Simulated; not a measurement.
# TiNaS2, r2SCAN with spin-orbit coupling: a self-consistent calculation at fixed positions

Program: an electronic-structure code (development build), plane waves with its own PAW datasets. The cell is strained, with displaced atoms. It was generated, and needn't be a real material.

## Input

Lengths are in Å, energies in eV and positions fractional. Keys for the starting density, mixing and convergence are left out.

```yaml
crystal:
  lattice:
    - [1.823419, 3.131893, 0.109073]
    - [-1.692769, 3.056462, -0.008874]
    - [-1.503076, 1.108073, 6.830215]
  atoms:
    - { symbol: Ti, position: [0.967452, 0.00154, 0.994301], spin: 1, spin_axis: [-0.8282, 0.50618, 0.24056] }
    - { symbol: Na, position: [0.52716, 0.98962, 0.503006] }
    - { symbol: S, position: [0.294427, 0.399362, 0.82022] }
    - { symbol: S, position: [0.774275, 0.485528, 0.183287] }
kpoints:
  mp_grid: { grid: [6, 6, 3], shift: [0.0, 0.0, 0.5] }
magnetization:
  noncollinear: true
  spin_orbit: true
scf:
  occupations: { method: fermi_dirac }
hamiltonian:
  pseudopotentials: { kind: paw_fr }
  xc: r2scan
basis:
  ecutwfc: 500
```

## Result

- Free energy: -5808.7733 eV per cell, -1452.1933 eV per atom (its zero depends on the PAW datasets)
- Energy extrapolated to zero smearing: -5808.7540 eV per cell
- Valence electrons: 33
- k-points at the start of the run: 108
- Spin: spinor wavefunctions
- Total spin moment of the cell: about (-0.8, 0.5, 0.2) μB

Electrons near each atom are the smooth valence density's integral over a sphere (radii in Å: Ti 1.40, Na 1.40, S 1.32). The spheres may overlap, only waves up to 11 Å⁻¹ are summed, and the values aren't ionic charges. The spin moments are the program's own, under a smooth weight round each atom that overlaps its neighbours', so an atom can show some of a neighbour's spin and they needn't add up to the total.

| Atom | Electrons | Spin moment (x, y, z), μB |
|---|---|---|
| Ti 1 | 11.32 | -0.57, 0.35, 0.17 |
| Na 2 | 8.22 | -0.01, 0.00, 0.00 |
| S 3 | 5.60 | -0.03, 0.02, 0.01 |
| S 4 | 5.58 | -0.02, 0.01, 0.01 |

Long-wave Fourier components of the smooth valence density, as the integral over the cell of the density times exp(-iG·r), in electrons:

| h k l | d, Å | Re | Im |
|---|---|---|---|
| 0 0 1 | 6.858 | 6.75 | 0.48 |
| 0 0 2 | 3.429 | 10.6 | 0.40 |
| 1 0 0 | 3.105 | 0.32 | 2.76 |
| 1 1 0 | 3.043 | -0.54 | 1.98 |
| 1 1 1 | 2.986 | 8.48 | 0.13 |
| 0 1 1 | 2.950 | -0.20 | -0.43 |
| 1 0 -1 | 2.914 | 8.85 | 1.22 |
| 0 1 0 | 2.912 | 9.08 | -1.44 |
| 1 0 1 | 2.751 | 16.9 | -0.49 |
| 1 1 -1 | 2.614 | 15.8 | 0.99 |
| 0 1 2 | 2.545 | 15.4 | 1.59 |
| 1 1 2 | 2.509 | -2.29 | 2.24 |
| 0 1 -1 | 2.473 | -2.05 | -1.66 |
| 1 0 -2 | 2.395 | -2.34 | 2.08 |

This state isn't known to be the ground state.
